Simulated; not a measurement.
# PrBi, a composed functional: a self-consistent calculation at fixed positions

Program: an electronic-structure code (development build), plane waves with its own PAW datasets. The cell matches entry 9008699 of the Crystallography Open Database, at 1.014 times its volume per atom.

## Input

Lengths are in Å, energies in eV and positions fractional. Keys for the starting density, mixing and convergence are left out.

```yaml
crystal:
  lattice:
    - [0.0, 3.23856193, 3.23856193]
    - [3.23856193, 0.0, 3.23856193]
    - [3.23856193, 3.23856193, 0.0]
  atoms:
    - { symbol: Pr, position: [0.0, 0.0, 0.0], spin: 2.0 }
    - { symbol: Bi, position: [0.5, 0.5, 0.5], spin: 0.0 }
kpoints:
  mp_grid: { grid: [5, 5, 5], shift: [0, 0, 0] }
magnetization:
  spin_polarized: true
scf:
  occupations: { method: gaussian, width: 0.023 }
hamiltonian:
  pseudopotentials: { kind: paw }
  xc:
    exchange: pbe
    correlation: pbe
    exx: { coeff: 0.253, omega: 0.112 }
basis:
  ecutwfc: 420
```

## Result

- Free energy: -19340.5089 eV per cell, -9670.2545 eV per atom (its zero depends on the PAW datasets)
- Energy extrapolated to zero smearing: -19340.5089 eV per cell
- Valence electrons: 28
- k-points at the start of the run: 10
- Spin: collinear
- Total spin moment of the cell: about 2.0 μB

Electrons near each atom are the smooth valence density's integral over a sphere (radii in Å: Pr 1.40, Bi 1.40). The spheres may overlap, only waves up to 11 Å⁻¹ are summed, and the values aren't ionic charges. The spin moments are the program's own, from other spheres that don't overlap.

| Atom | Electrons | Spin moment, μB |
|---|---|---|
| Pr 1 | 10.29 | 2.03 |
| Bi 2 | 13.09 | -0.04 |

Long-wave Fourier components of the smooth valence density, as its integral over the cell times exp(-iG·r), in electrons:

| h k l | d, Å | Re | Im |
|---|---|---|---|
| 0 0 1 | 3.740 | -2.60 | 0.00 |
| 0 1 0 | 3.740 | -2.62 | 0.00 |
| 1 0 0 | 3.740 | -2.62 | 0.00 |
| 1 1 1 | 3.740 | -2.62 | 0.00 |
| 0 1 1 | 3.239 | 14.7 | 0.00 |
| 1 0 1 | 3.239 | 14.7 | 0.00 |
| 1 1 0 | 3.239 | 14.7 | 0.00 |
| 1 2 1 | 2.290 | 8.92 | 0.00 |
| 2 1 1 | 2.290 | 8.92 | 0.00 |
| 0 1 -1 | 2.290 | 8.93 | 0.00 |
| 1 0 -1 | 2.290 | 8.93 | 0.00 |
| 1 1 2 | 2.290 | 8.93 | 0.00 |
| 1 -1 0 | 2.290 | 8.92 | 0.00 |
| 0 1 2 | 1.953 | -1.75 | 0.00 |

This state isn't known to be the ground state. An open f shell has many self-consistent states, and a run often ends in a higher one.
